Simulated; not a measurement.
# OsMgBa2O6, PBE +U: a self-consistent calculation at fixed positions

Program: an electronic-structure code (development build), plane waves with its own PAW datasets. The cell is a known structure type with other elements put in, at an estimated volume. It was generated, and needn't be a real material.

## Input

Lengths are in Å, energies in eV and positions fractional. Keys for the starting density, mixing and convergence are left out.

```yaml
crystal:
  lattice:
    - [0.0, 3.98406203, 3.98406203]
    - [3.98406203, 0.0, 3.98406203]
    - [3.98406203, 3.98406203, 0.0]
  symmetry: { detect: false, time_reversal: true }
  atoms:
    - { symbol: Os, position: [0.0, 0.0, 0.0], spin: 2.0 }
    - { symbol: Mg, position: [0.5, 0.5, 0.5] }
    - { symbol: Ba, position: [0.25, 0.25, 0.25] }
    - { symbol: Ba, position: [0.75, 0.75, 0.75] }
    - { symbol: O, position: [0.763550113, 0.236449887, 0.236449887] }
    - { symbol: O, position: [0.236449887, 0.763550113, 0.763550113] }
    - { symbol: O, position: [0.236449887, 0.763550113, 0.236449887] }
    - { symbol: O, position: [0.763550113, 0.236449887, 0.763550113] }
    - { symbol: O, position: [0.236449887, 0.236449887, 0.763550113] }
    - { symbol: O, position: [0.763550113, 0.763550113, 0.236449887] }
kpoints:
  mp_grid: { grid: [4, 4, 4], shift: [0.0, 0.0, 0.0] }
magnetization:
  spin_polarized: true
scf:
  occupations: { method: fermi_dirac, width: 0.0199 }
hamiltonian:
  pseudopotentials: { kind: paw }
  xc: pbe
  hubbard:
    projectors: all-electron-ortho-atomic
    sites: [{ species: Os, l: d, u_eff: 2.74 }]
basis:
  ecutwfc: 420
```

## Result

- Free energy: -28616.0568 eV per cell, -2861.6057 eV per atom (its zero depends on the PAW datasets)
- Energy extrapolated to zero smearing: -28616.0527 eV per cell
- Valence electrons: 82
- k-points at the start of the run: 36
- Spin: collinear
- Total spin moment of the cell: about 2.0 μB

Electrons near each atom are the smooth valence density's integral over a sphere (radii in Å: Os 1.40, Mg 1.40, Ba 1.40, O 0.95). The spheres may overlap, only waves up to 11 Å⁻¹ are summed, and the values aren't ionic charges. The spin moments are the program's own, from other spheres that don't overlap.

| Atom | Electrons | Spin moment, μB |
|---|---|---|
| Os 1 | 16.26 | 0.87 |
| Mg 2 | 9.55 | 0.00 |
| Ba 3 | 7.45 | 0.01 |
| Ba 4 | 7.45 | 0.01 |
| O 5 | 5.77 | 0.06 |
| O 6 | 5.77 | 0.06 |
| O 7 | 5.77 | 0.06 |
| O 8 | 5.77 | 0.06 |
| O 9 | 5.77 | 0.06 |
| O 10 | 5.77 | 0.06 |

Eigenvalues of the Hubbard occupation matrices (spin up; spin down):

- Os 1 5d: 0.47 0.47 0.86 0.86 0.86; 0.43 0.43 0.43 0.45 0.45

Long-wave Fourier components of the smooth valence density, as its integral over the cell times exp(-iG·r), in electrons:

| h k l | d, Å | Re | Im |
|---|---|---|---|
| 0 0 1 | 4.600 | 6.46 | 0.00 |
| 0 1 0 | 4.600 | 6.46 | 0.00 |
| 1 0 0 | 4.600 | 6.46 | 0.00 |
| 1 1 1 | 4.600 | 6.46 | 0.00 |
| 0 1 1 | 3.984 | 18.9 | 0.00 |
| 1 0 1 | 3.984 | 18.9 | 0.00 |
| 1 1 0 | 3.984 | 18.9 | 0.00 |
| 0 1 -1 | 2.817 | 12.8 | 0.00 |
| 1 0 -1 | 2.817 | 12.8 | 0.00 |
| 1 1 2 | 2.817 | 12.8 | 0.00 |
| 1 2 1 | 2.817 | 12.8 | 0.00 |
| 1 -1 0 | 2.817 | 12.8 | 0.00 |
| 2 1 1 | 2.817 | 12.8 | 0.00 |
| 1 2 0 | 2.402 | -0.20 | 0.00 |

This state isn't known to be the ground state.
